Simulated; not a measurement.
# Rh5Sr2B4, a composed functional: a self-consistent calculation at fixed positions

Program: an electronic-structure code (development build), plane waves with its own PAW datasets. The cell is strained, with displaced atoms. It was generated, and needn't be a real material.

## Input

Lengths are in Å, energies in eV and positions fractional. Keys for the starting density, mixing and convergence are left out.

```yaml
crystal:
  lattice:
    - [-5.759099, 0.090611, 0.064107]
    - [2.812253, -0.062178, 5.995963]
    - [2.797677, 4.905613, -0.046576]
  atoms:
    - { symbol: Rh, position: [0.250013, 0.504232, 0.487025] }
    - { symbol: Rh, position: [0.768571, 0.505365, 0.519631] }
    - { symbol: Rh, position: [0.017471, 0.00541, 0.512104] }
    - { symbol: Rh, position: [0.508652, 0.996421, 0.508237] }
    - { symbol: Rh, position: [0.484225, 0.002863, 0.997064] }
    - { symbol: Sr, position: [0.175425, 0.270952, 0.038973] }
    - { symbol: Sr, position: [0.875531, 0.706162, 0.030838] }
    - { symbol: B, position: [0.491645, 0.284592, 0.677145] }
    - { symbol: B, position: [0.796117, 0.264689, 0.325884] }
    - { symbol: B, position: [0.528769, 0.741941, 0.316456] }
    - { symbol: B, position: [0.186413, 0.718154, 0.641408] }
kpoints:
  mp_grid: { grid: [4, 3, 4], shift: [0.5, 0.0, 0.0] }
magnetization:
  spin_polarized: false
scf:
  occupations: { method: fermi_dirac, width: 0.0743 }
  lower_state_search: "off"
hamiltonian:
  pseudopotentials: { kind: paw }
  xc: { exchange: { b88: 0.76, pbe: 0.24 }, correlation: pbesol }
basis:
  ecutwfc: 420
```

## Result

- Free energy: -39877.0160 eV per cell, -3625.1833 eV per atom (its zero depends on the PAW datasets)
- Energy extrapolated to zero smearing: -39876.9779 eV per cell
- Valence electrons: 117
- k-points at the start of the run: 24
- Spin: not polarised

Electrons near each atom are the smooth valence density's integral over a sphere (radii in Å: Rh 1.40, Sr 1.40, B 1.15). The spheres may overlap, only waves up to 11 Å⁻¹ are summed, and the values aren't ionic charges.

| Atom | Electrons |
|---|---|
| Rh 1 | 16.59 |
| Rh 2 | 16.59 |
| Rh 3 | 16.25 |
| Rh 4 | 16.33 |
| Rh 5 | 16.31 |
| Sr 6 | 8.13 |
| Sr 7 | 8.13 |
| B 8 | 2.75 |
| B 9 | 2.70 |
| B 10 | 2.71 |
| B 11 | 2.91 |

Long-wave Fourier components of the smooth valence density, as its integral over the cell times exp(-iG·r), in electrons:

| h k l | d, Å | Re | Im |
|---|---|---|---|
| 0 1 0 | 6.027 | 10.6 | 0.25 |
| 0 0 1 | 4.949 | -32.7 | -0.77 |
| 1 0 0 | 4.683 | -7.10 | -3.21 |
| 1 -1 0 | 4.628 | -9.46 | -3.69 |
| 1 0 -1 | 4.581 | -7.06 | -0.15 |
| 1 -1 -1 | 4.510 | -8.74 | -1.97 |
| 0 1 -1 | 3.837 | 10.8 | -2.63 |
| 0 1 1 | 3.813 | 10.7 | 0.20 |
| 1 1 0 | 3.169 | -19.0 | -0.97 |
| 1 1 -1 | 3.143 | -18.4 | -1.27 |
| 1 -2 0 | 3.119 | -15.2 | 1.94 |
| 1 -2 -1 | 3.075 | -15.8 | -1.86 |
| 0 2 0 | 3.013 | 39.9 | -3.03 |
| 2 -1 -1 | 2.878 | -17.6 | 3.55 |

This state isn't known to be the ground state.
